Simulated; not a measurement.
# Li4C4H4, a composed functional: a self-consistent calculation at fixed positions

Program: an electronic-structure code (development build), plane waves with its own PAW datasets. The cell is a known structure type with other elements put in, then strained and with its atoms displaced. It was generated, and needn't be a real material.

## Input

Lengths are in Å, energies in eV and positions fractional. Keys for the starting density, mixing and convergence are left out.

```yaml
crystal:
  lattice:
    - [6.383454, -0.033288, -0.035263]
    - [-0.044571, 8.802589, -0.059896]
    - [-0.020174, -0.025591, 3.759584]
  atoms:
    - { symbol: Li, position: [0.468499, 0.378458, 0.231462] }
    - { symbol: Li, position: [0.531652, 0.623466, 0.722168] }
    - { symbol: Li, position: [0.977813, 0.121708, 0.730072] }
    - { symbol: Li, position: [0.038973, 0.884023, 0.256594] }
    - { symbol: C, position: [0.23913, 0.1995, 0.217134] }
    - { symbol: C, position: [0.745156, 0.814293, 0.785333] }
    - { symbol: C, position: [0.764463, 0.313629, 0.741084] }
    - { symbol: C, position: [0.244756, 0.684887, 0.236722] }
    - { symbol: H, position: [0.135732, 0.100462, 0.234554] }
    - { symbol: H, position: [0.852137, 0.899846, 0.727238] }
    - { symbol: H, position: [0.644706, 0.383185, 0.743925] }
    - { symbol: H, position: [0.356778, 0.597058, 0.253388] }
kpoints:
  mp_grid: { grid: [3, 2, 5], shift: [0.0, 0.5, 0.0] }
magnetization:
  spin_polarized: false
scf:
  occupations: { method: gaussian, width: 0.1046 }
  lower_state_search: "off"
hamiltonian:
  pseudopotentials: { kind: paw }
  xc: { exchange: r2scan, correlation: pbe }
basis:
  ecutwfc: 500
```

## Result

- Free energy: -1871.3450 eV per cell, -155.9454 eV per atom (its zero depends on the PAW datasets)
- Energy extrapolated to zero smearing: -1871.3265 eV per cell
- Valence electrons: 32
- k-points at the start of the run: 15
- Spin: not polarised

Electrons near each atom are the smooth valence density's integral over a sphere (radii in Å: Li 1.40, C 1.06, H 0.66). The spheres may overlap, only waves up to 11 Å⁻¹ are summed, and the values aren't ionic charges.

| Atom | Electrons |
|---|---|
| Li 1 | 2.55 |
| Li 2 | 2.54 |
| Li 3 | 2.57 |
| Li 4 | 2.52 |
| C 5 | 3.45 |
| C 6 | 3.50 |
| C 7 | 3.56 |
| C 8 | 3.47 |
| H 9 | 0.91 |
| H 10 | 0.97 |
| H 11 | 1.04 |
| H 12 | 0.94 |

Long-wave Fourier components of the smooth valence density, as its integral over the cell times exp(-iG·r), in electrons:

| h k l | d, Å | Re | Im |
|---|---|---|---|
| 0 1 0 | 8.802 | -0.17 | -0.28 |
| 1 0 0 | 6.383 | 0.65 | -0.22 |
| 1 -1 0 | 5.193 | 7.78 | 0.86 |
| 1 1 0 | 5.142 | 7.51 | -0.40 |
| 0 2 0 | 4.401 | -8.52 | 0.38 |
| 0 0 1 | 3.759 | 0.76 | 0.00 |
| 1 -2 0 | 3.641 | 8.12 | 0.27 |
| 1 2 0 | 3.606 | -8.20 | -0.07 |
| 0 1 -1 | 3.474 | 0.17 | -0.23 |
| 0 1 1 | 3.440 | 0.28 | 0.23 |
| 1 0 -1 | 3.255 | 12.9 | -0.46 |
| 1 0 1 | 3.224 | -13.1 | -0.62 |
| 2 0 0 | 3.192 | -3.74 | -0.55 |
| 1 1 -1 | 3.059 | -5.66 | 0.81 |

This state isn't known to be the ground state.
